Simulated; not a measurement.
# Tm2Co10, PBE: a self-consistent calculation at fixed positions

Program: an electronic-structure code (development build), plane waves with its own PAW datasets. The cell is a known structure type with other elements put in, at an estimated volume. It was generated, and needn't be a real material.

## Input

Lengths are in Å, energies in eV and positions fractional. Keys for the starting density, mixing and convergence are left out.

```yaml
crystal:
  lattice:
    - [2.45897817, 4.25907068, 0.0]
    - [-4.91795634, 8.51814137, 0.0]
    - [0.0, 0.0, 4.04140842]
  atoms:
    - { symbol: Tm, position: [0.0, 0.0, 0.0] }
    - { symbol: Tm, position: [0.0, 0.5, 0.0] }
    - { symbol: Co, position: [0.5, 0.25, 0.5] }
    - { symbol: Co, position: [0.5, 0.75, 0.5] }
    - { symbol: Co, position: [0.5, 0.0, 0.5] }
    - { symbol: Co, position: [0.5, 0.5, 0.5] }
    - { symbol: Co, position: [0.0, 0.25, 0.5] }
    - { symbol: Co, position: [0.0, 0.75, 0.5] }
    - { symbol: Co, position: [0.3333, 0.1667, 0.0] }
    - { symbol: Co, position: [0.3333, 0.6667, 0.0] }
    - { symbol: Co, position: [0.6666, 0.33335, 0.0] }
    - { symbol: Co, position: [0.6666, 0.83335, 0.0] }
kpoints:
  mp_grid: { grid: [4, 2, 5], shift: [0.0, 0.0, 0.0] }
magnetization:
  spin_polarized: true
scf:
  occupations: { method: methfessel_paxton, width: 0.288 }
hamiltonian:
  pseudopotentials: { kind: paw }
  xc: pbe
basis:
  ecutwfc: 420
```

## Result

- Free energy: -77085.3109 eV per cell, -6423.7759 eV per atom (its zero depends on the PAW datasets)
- Energy extrapolated to zero smearing: -77085.3018 eV per cell
- Valence electrons: 216
- k-points at the start of the run: 18
- Spin: collinear

Electrons near each atom are the smooth valence density's integral over a sphere (radii in Å: Tm 1.40, Co 1.39). The spheres may overlap, only waves up to 11 Å⁻¹ are summed, and the values aren't ionic charges. The spin moments are the program's own, from other spheres that don't overlap.

| Atom | Electrons | Spin moment, μB |
|---|---|---|
| Tm 1 | 20.90 | 1.41 |
| Tm 2 | 20.90 | 1.41 |
| Co 3 | 16.85 | 1.67 |
| Co 4 | 16.85 | 1.67 |
| Co 5 | 16.85 | 1.68 |
| Co 6 | 16.85 | 1.68 |
| Co 7 | 16.84 | 1.69 |
| Co 8 | 16.84 | 1.69 |
| Co 9 | 16.80 | 1.65 |
| Co 10 | 16.80 | 1.65 |
| Co 11 | 16.80 | 1.65 |
| Co 12 | 16.80 | 1.65 |

Long-wave Fourier components of the smooth valence density, as its integral over the cell times exp(-iG·r), in electrons:

| h k l | d, Å | Re | Im |
|---|---|---|---|
| 0 2 0 | 4.259 | -20.8 | 0.01 |
| 1 0 0 | 4.259 | -20.8 | -0.01 |
| 1 2 0 | 4.259 | -20.8 | 0.00 |
| 0 0 1 | 4.041 | 7.95 | 0.00 |
| 0 2 1 | 2.932 | 31.0 | 0.01 |
| 0 2 -1 | 2.932 | 31.0 | 0.01 |
| 1 0 1 | 2.932 | 31.0 | -0.01 |
| 1 0 -1 | 2.932 | 31.0 | -0.01 |
| 1 2 1 | 2.932 | 31.0 | 0.00 |
| 1 2 -1 | 2.932 | 31.0 | 0.00 |
| 1 -2 0 | 2.459 | 49.8 | 0.03 |
| 1 4 0 | 2.459 | 49.8 | -0.01 |
| 2 2 0 | 2.459 | 49.8 | 0.01 |
| 0 4 0 | 2.130 | 64.6 | 0.01 |

This state isn't known to be the ground state. An open f shell has many self-consistent states, and a run often ends in a higher one.
